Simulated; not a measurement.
# CdGeCu2S4, RPBE with spin-orbit coupling: a self-consistent calculation at fixed positions

Program: an electronic-structure code (development build), plane waves with its own PAW datasets. The cell is a known structure type with other elements put in, then strained and with its atoms displaced. It was generated, and needn't be a real material.

## Input

Lengths are in Å, energies in eV and positions fractional. Keys for the starting density, mixing and convergence are left out.

```yaml
crystal:
  lattice:
    - [0.059554, 5.451925, 0.029717]
    - [5.348518, 0.059554, -0.015473]
    - [2.719093, 2.72682, -4.951174]
  atoms:
    - { symbol: Cd, position: [0.002544, 0.029852, 0.006883] }
    - { symbol: Ge, position: [0.474157, 0.455392, 0.016367] }
    - { symbol: Cu, position: [0.23042, 0.749159, 0.490634] }
    - { symbol: Cu, position: [0.769068, 0.228394, 0.481918] }
    - { symbol: S, position: [0.590005, 0.598636, 0.26507] }
    - { symbol: S, position: [0.394177, 0.854757, 0.720526] }
    - { symbol: S, position: [0.152903, 0.138551, 0.264728] }
    - { symbol: S, position: [0.857074, 0.389578, 0.756981] }
kpoints:
  mp_grid: { grid: [4, 4, 4], shift: [0.0, 0.5, 0.0] }
magnetization:
  noncollinear: true
  spin_orbit: true
scf:
  occupations: { method: fermi_dirac, width: 0.0107 }
hamiltonian:
  pseudopotentials: { kind: paw_fr }
  xc: rpbe
basis:
  ecutwfc: 420
```

## Result

- Free energy: -29450.8268 eV per cell, -3681.3534 eV per atom (its zero depends on the PAW datasets)
- Energy extrapolated to zero smearing: -29450.8268 eV per cell
- Valence electrons: 96
- k-points at the start of the run: 32
- Spin: spinor wavefunctions, with every site's spin moment under 0.01 μB

Electrons near each atom are the smooth valence density's integral over a sphere (radii in Å: Cd 1.40, Ge 1.40, Cu 1.40, S 1.32). The spheres may overlap, only waves up to 11 Å⁻¹ are summed, and the values aren't ionic charges.

| Atom | Electrons |
|---|---|
| Cd 1 | 18.95 |
| Ge 2 | 13.71 |
| Cu 3 | 19.14 |
| Cu 4 | 18.84 |
| S 5 | 5.49 |
| S 6 | 5.49 |
| S 7 | 6.10 |
| S 8 | 5.70 |

Long-wave Fourier components of the smooth valence density, as the integral over the cell of the density times exp(-iG·r), in electrons:

| h k l | d, Å | Re | Im |
|---|---|---|---|
| 0 0 1 | 4.958 | -6.70 | -4.89 |
| 1 0 0 | 4.800 | 7.37 | -2.63 |
| 1 0 1 | 4.754 | 0.79 | -0.66 |
| 0 1 1 | 4.719 | -0.26 | -6.96 |
| 0 1 0 | 4.695 | 5.95 | -6.25 |
| 1 1 1 | 3.860 | -6.23 | -4.39 |
| 1 -1 0 | 3.776 | -5.40 | 3.54 |
| 1 1 0 | 3.051 | 51.7 | -7.12 |
| 1 1 2 | 3.040 | 50.6 | 15.9 |
| 1 -1 -1 | 3.022 | 51.1 | 8.68 |
| 1 -1 1 | 2.986 | 51.0 | -10.3 |
| 1 0 -1 | 2.841 | 1.49 | -1.62 |
| 0 1 2 | 2.819 | 8.23 | -3.92 |
| 1 0 2 | 2.812 | 5.75 | 0.31 |

This state isn't known to be the ground state.
